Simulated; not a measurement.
# P4Ag8Ba, r2SCAN: a self-consistent calculation at fixed positions

Program: an electronic-structure code (development build), plane waves with its own PAW datasets. The cell is a known structure type with other elements put in, at an estimated volume. It was generated, and needn't be a real material.

## Input

Lengths are in Å, energies in eV and positions fractional. Keys for the starting density, mixing and convergence are left out.

```yaml
crystal:
  lattice:
    - [0.0, 0.0, 4.238274]
    - [5.569428, -5.569428, 2.119137]
    - [5.569428, 5.569428, -2.119137]
  atoms:
    - { symbol: P, position: [0.4259, 0.8085, 0.6603] }
    - { symbol: P, position: [0.2344, 0.3397, 0.8085] }
    - { symbol: P, position: [0.5741, 0.1915, 0.3397] }
    - { symbol: P, position: [0.7656, 0.6603, 0.1915] }
    - { symbol: Ag, position: [0.664, 0.5626, 0.8906] }
    - { symbol: Ag, position: [0.2266, 0.1094, 0.5626] }
    - { symbol: Ag, position: [0.336, 0.4374, 0.1094] }
    - { symbol: Ag, position: [0.7734, 0.8906, 0.4374] }
    - { symbol: Ag, position: [0.3651, 0.6503, 0.3805] }
    - { symbol: Ag, position: [0.0154, 0.6195, 0.6503] }
    - { symbol: Ag, position: [0.6349, 0.3497, 0.6195] }
    - { symbol: Ag, position: [0.9846, 0.3805, 0.3497] }
    - { symbol: Ba, position: [0.0, 0.0, 0.0] }
kpoints:
  mp_grid: { grid: [5, 3, 3], shift: [0.0, 0.0, 0.0] }
magnetization:
  spin_polarized: false
scf:
  occupations: { method: fermi_dirac, width: 0.065 }
  lower_state_search: "off"
hamiltonian:
  pseudopotentials: { kind: paw }
  xc: r2scan
basis:
  ecutwfc: 500
```

## Result

- Free energy: -69833.8373 eV per cell, -5371.8336 eV per atom (its zero depends on the PAW datasets)
- Energy extrapolated to zero smearing: -69833.8146 eV per cell
- Valence electrons: 182
- k-points at the start of the run: 23
- Spin: not polarised

Electrons near each atom are the smooth valence density's integral over a sphere (radii in Å: P 1.39, Ag 1.40, Ba 1.40). The spheres may overlap, only waves up to 11 Å⁻¹ are summed, and the values aren't ionic charges.

| Atom | Electrons |
|---|---|
| P 1 | 4.55 |
| P 2 | 4.55 |
| P 3 | 4.55 |
| P 4 | 4.55 |
| Ag 5 | 18.17 |
| Ag 6 | 18.17 |
| Ag 7 | 18.17 |
| Ag 8 | 18.17 |
| Ag 9 | 18.23 |
| Ag 10 | 18.23 |
| Ag 11 | 18.23 |
| Ag 12 | 18.23 |
| Ba 13 | 7.27 |

Long-wave Fourier components of the smooth valence density, as its integral over the cell times exp(-iG·r), in electrons:

| h k l | d, Å | Re | Im |
|---|---|---|---|
| 0 0 1 | 7.876 | -45.5 | 0.00 |
| 0 1 0 | 7.876 | -45.5 | 0.00 |
| 0 1 1 | 5.569 | -15.2 | 0.00 |
| 0 1 -1 | 5.569 | -15.2 | 0.00 |
| 1 0 0 | 3.961 | -0.52 | 0.00 |
| 1 0 -1 | 3.961 | -0.52 | 0.00 |
| 1 1 0 | 3.961 | -0.52 | 0.00 |
| 1 1 -1 | 3.961 | -0.52 | 0.00 |
| 0 0 2 | 3.938 | 17.8 | 0.00 |
| 0 2 0 | 3.938 | 17.8 | 0.00 |
| 0 1 -2 | 3.522 | 41.7 | 0.00 |
| 0 2 1 | 3.522 | 41.7 | 0.00 |
| 1 -1 0 | 3.228 | 18.2 | 0.00 |
| 1 0 1 | 3.228 | -21.4 | 0.00 |

This state isn't known to be the ground state.
